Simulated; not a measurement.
# F6SnAg, a composed functional: a self-consistent calculation at fixed positions

Program: an electronic-structure code (development build), plane waves with its own PAW datasets. The cell is a crystal's, with a point defect. It was generated, and needn't be a real material.

## Input

Lengths are in Å, energies in eV and positions fractional. Keys for the starting density, mixing and convergence are left out.

```yaml
crystal:
  lattice:
    - [5.335846, 0.027079, 0.018949]
    - [-2.569168, 4.517847, 0.092329]
    - [0.07417, -2.593355, 4.804279]
  atoms:
    - { symbol: F, position: [0.259149, 0.833446, 0.687974] }
    - { symbol: F, position: [0.721237, 0.171055, 0.281011] }
    - { symbol: F, position: [0.540929, 0.39811, 0.718845] }
    - { symbol: Sn, position: [0.394548, 0.558285, 0.303597] }
    - { symbol: F, position: [0.84027, 0.111282, 0.743094] }
    - { symbol: F, position: [0.16125, 0.898666, 0.27559] }
    - { symbol: Ag, position: [0.008227, 0.026049, 0.002199] }
    - { symbol: F, position: [0.52665, 0.026839, 0.4967] }
kpoints:
  mp_grid: { grid: [4, 5, 4], shift: [0.5, 0.5, 0.0] }
magnetization:
  spin_polarized: false
scf:
  occupations: { method: cold, width: 0.043 }
  lower_state_search: "off"
hamiltonian:
  pseudopotentials: { kind: paw }
  xc: { exchange: b88, correlation: lda }
basis:
  ecutwfc: 420
```

## Result

- Free energy: -18664.8588 eV per cell, -2333.1073 eV per atom (its zero depends on the PAW datasets)
- Energy extrapolated to zero smearing: -18664.8587 eV per cell
- Valence electrons: 75
- k-points at the start of the run: 40
- Spin: not polarised

Electrons near each atom are the smooth valence density's integral over a sphere (radii in Å: F 0.96, Sn 1.40, Ag 1.40). The spheres may overlap, only waves up to 11 Å⁻¹ are summed, and the values aren't ionic charges.

| Atom | Electrons |
|---|---|
| F 1 | 6.61 |
| F 2 | 6.58 |
| F 3 | 6.57 |
| Sn 4 | 12.18 |
| F 5 | 6.65 |
| F 6 | 6.64 |
| Ag 7 | 18.12 |
| F 8 | 6.65 |

Long-wave Fourier components of the smooth valence density, as its integral over the cell times exp(-iG·r), in electrons:

| h k l | d, Å | Re | Im |
|---|---|---|---|
| 0 0 1 | 4.861 | -0.13 | -4.38 |
| 1 0 0 | 4.527 | 0.41 | -4.83 |
| 1 -1 0 | 4.374 | 5.39 | 4.57 |
| 0 1 -1 | 4.177 | 5.85 | -6.69 |
| 0 1 0 | 4.035 | 22.0 | -4.12 |
| 1 -1 1 | 3.804 | 25.7 | 0.48 |
| 1 0 -1 | 3.774 | 29.0 | -0.39 |
| 1 0 1 | 2.988 | 15.4 | 2.74 |
| 1 -1 -1 | 2.885 | 14.5 | 1.64 |
| 0 1 -2 | 2.693 | 13.0 | 2.19 |
| 2 -1 0 | 2.666 | 3.28 | -3.45 |
| 1 1 -1 | 2.643 | 6.65 | -2.72 |
| 1 -2 1 | 2.591 | -5.52 | 5.57 |
| 0 1 1 | 2.580 | 9.95 | -0.78 |

This state isn't known to be the ground state.
